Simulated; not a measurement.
# LuBi2N4Br, a composed functional: a self-consistent calculation at fixed positions

Program: an electronic-structure code (development build), plane waves with its own PAW datasets. The cell is a known structure type with other elements put in, at an estimated volume. It was generated, and needn't be a real material.

## Input

Lengths are in Å, energies in eV and positions fractional. Keys for the starting density, mixing and convergence are left out.

```yaml
crystal:
  lattice:
    - [3.862144, 0.0, 0.0]
    - [0.0, 3.862144, 0.0]
    - [0.0, 0.0, 9.170681]
  atoms:
    - { symbol: Lu, position: [0.0, 0.0, 0.0] }
    - { symbol: Bi, position: [0.5, 0.5, 0.7293] }
    - { symbol: Bi, position: [0.5, 0.5, 0.2707] }
    - { symbol: "N", position: [0.5, 0.0, 0.854] }
    - { symbol: "N", position: [0.0, 0.5, 0.854] }
    - { symbol: "N", position: [0.5, 0.0, 0.146] }
    - { symbol: "N", position: [0.0, 0.5, 0.146] }
    - { symbol: Br, position: [0.0, 0.0, 0.5] }
kpoints:
  mp_grid: { grid: [3, 3, 1], shift: [0, 0, 0] }
magnetization:
  spin_polarized: false
scf:
  occupations: { method: cold, width: 0.0224 }
hamiltonian:
  pseudopotentials: { kind: paw }
  xc:
    exchange: pbe
    correlation: pbe
    exx: { coeff: 0.344, omega: 0.138 }
basis:
  ecutwfc: 420
```

## Result

The hybrid ran on the mesh above. Its free energy and density were then corrected to a 5×5×2 mesh, by adding the change that a PBE run showed between the two meshes.

- Free energy: -43851.2036 eV per cell, -5481.4004 eV per atom (its zero depends on the PAW datasets)
- Valence electrons: 82
- k-points at the start of the run: 3
- Spin: not polarised

Electrons near each atom are the smooth valence density's integral over a sphere (radii in Å: Lu 1.40, Bi 1.40, N 1.02, Br 1.40). The spheres may overlap, only waves up to 11 Å⁻¹ are summed, and the values aren't ionic charges.

| Atom | Electrons |
|---|---|
| Lu 1 | 23.12 |
| Bi 2 | 12.83 |
| Bi 3 | 12.83 |
| N 4 | 4.73 |
| N 5 | 4.73 |
| N 6 | 4.73 |
| N 7 | 4.73 |
| Br 8 | 6.09 |

Long-wave Fourier components of the smooth valence density, as its integral over the cell times exp(-iG·r), in electrons:

| h k l | d, Å | Re | Im |
|---|---|---|---|
| 0 0 1 | 9.171 | 25.5 | 0.00 |
| 0 0 2 | 4.585 | 0.07 | 0.00 |
| 0 1 0 | 3.862 | 4.21 | 0.00 |
| 1 0 0 | 3.862 | 4.21 | 0.00 |
| 0 1 1 | 3.559 | 17.5 | 0.00 |
| 0 1 -1 | 3.559 | 17.5 | 0.00 |
| 1 0 1 | 3.559 | 17.5 | 0.00 |
| 1 0 -1 | 3.559 | 17.5 | 0.00 |
| 0 0 3 | 3.057 | 7.73 | 0.00 |
| 0 1 2 | 2.954 | 34.8 | 0.00 |
| 0 1 -2 | 2.954 | 34.8 | 0.00 |
| 1 0 2 | 2.954 | 34.8 | 0.00 |
| 1 0 -2 | 2.954 | 34.8 | 0.00 |
| 1 1 0 | 2.731 | 20.2 | 0.00 |

This state isn't known to be the ground state.
